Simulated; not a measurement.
# CeCuGa3, PBE +U: a self-consistent calculation at fixed positions

Program: an electronic-structure code (development build), plane waves with its own PAW datasets. The cell is a known structure type with other elements put in, then strained and with its atoms displaced. It was generated, and needn't be a real material.

## Input

Lengths are in Å, energies in eV and positions fractional. Keys for the starting density, mixing and convergence are left out.

```yaml
crystal:
  lattice:
    - [0.093726, 4.208375, 0.011738]
    - [4.129621, 0.093726, 0.161553]
    - [1.910384, 2.136425, -5.054292]
  atoms:
    - { symbol: Ce, position: [0.151329, 0.165306, 0.698983] }
    - { symbol: Cu, position: [0.517804, 0.512367, 0.949244] }
    - { symbol: Ga, position: [0.921775, 0.410675, 0.196313] }
    - { symbol: Ga, position: [0.404377, 0.91944, 0.202526] }
    - { symbol: Ga, position: [0.762444, 0.723892, 0.497631] }
kpoints:
  mp_grid: { grid: [5, 5, 4], shift: [0.5, 0.5, 0.0] }
magnetization:
  spin_polarized: true
scf:
  occupations: { method: fermi_dirac }
hamiltonian:
  pseudopotentials: { kind: paw }
  xc: pbe
  hubbard:
    projectors: all-electron-ortho-atomic
    sites:
      - { species: Ce, l: f, u: 6.26, j: 0.44 }
      - { species: Cu, l: d, u: 2.29, j: 0.92 }
basis:
  ecutwfc: 420
```

## Result

- Free energy: -24551.0034 eV per cell, -4910.2007 eV per atom (its zero depends on the PAW datasets)
- Energy extrapolated to zero smearing: -24550.9764 eV per cell
- Valence electrons: 70
- k-points at the start of the run: 51
- Spin: collinear
- Total spin moment of the cell: about 1.0 μB

Electrons near each atom are the smooth valence density's integral over a sphere (radii in Å: Ce 1.40, Cu 1.40, Ga 1.40). The spheres may overlap, only waves up to 11 Å⁻¹ are summed, and the values aren't ionic charges. The spin moments are the program's own, from other spheres that don't overlap.

| Atom | Electrons | Spin moment, μB |
|---|---|---|
| Ce 1 | 9.36 | 0.98 |
| Cu 2 | 18.89 | 0.00 |
| Ga 3 | 12.24 | 0.00 |
| Ga 4 | 12.21 | 0.00 |
| Ga 5 | 12.37 | 0.00 |

Long-wave Fourier components of the smooth valence density, as its integral over the cell times exp(-iG·r), in electrons:

| h k l | d, Å | Re | Im |
|---|---|---|---|
| 0 0 1 | 5.129 | 9.47 | -8.18 |
| 0 1 0 | 3.928 | -14.2 | 5.26 |
| 1 0 0 | 3.895 | -10.8 | 5.78 |
| 1 0 1 | 3.887 | -13.0 | -8.86 |
| 0 1 1 | 3.722 | -10.2 | -9.80 |
| 1 1 1 | 3.010 | 10.1 | 5.52 |
| 1 -1 0 | 2.878 | 9.33 | -2.48 |
| 0 1 -1 | 2.737 | -15.2 | -3.94 |
| 1 1 0 | 2.666 | -4.47 | -21.6 |
| 1 0 -1 | 2.657 | -15.5 | -3.48 |
| 1 0 2 | 2.649 | -15.1 | 2.74 |
| 1 -1 1 | 2.568 | -1.85 | 24.4 |
| 0 0 2 | 2.565 | 3.14 | -3.52 |
| 0 1 2 | 2.535 | -16.9 | 2.62 |

This state isn't known to be the ground state. An open f shell has many self-consistent states, and a run often ends in a higher one.
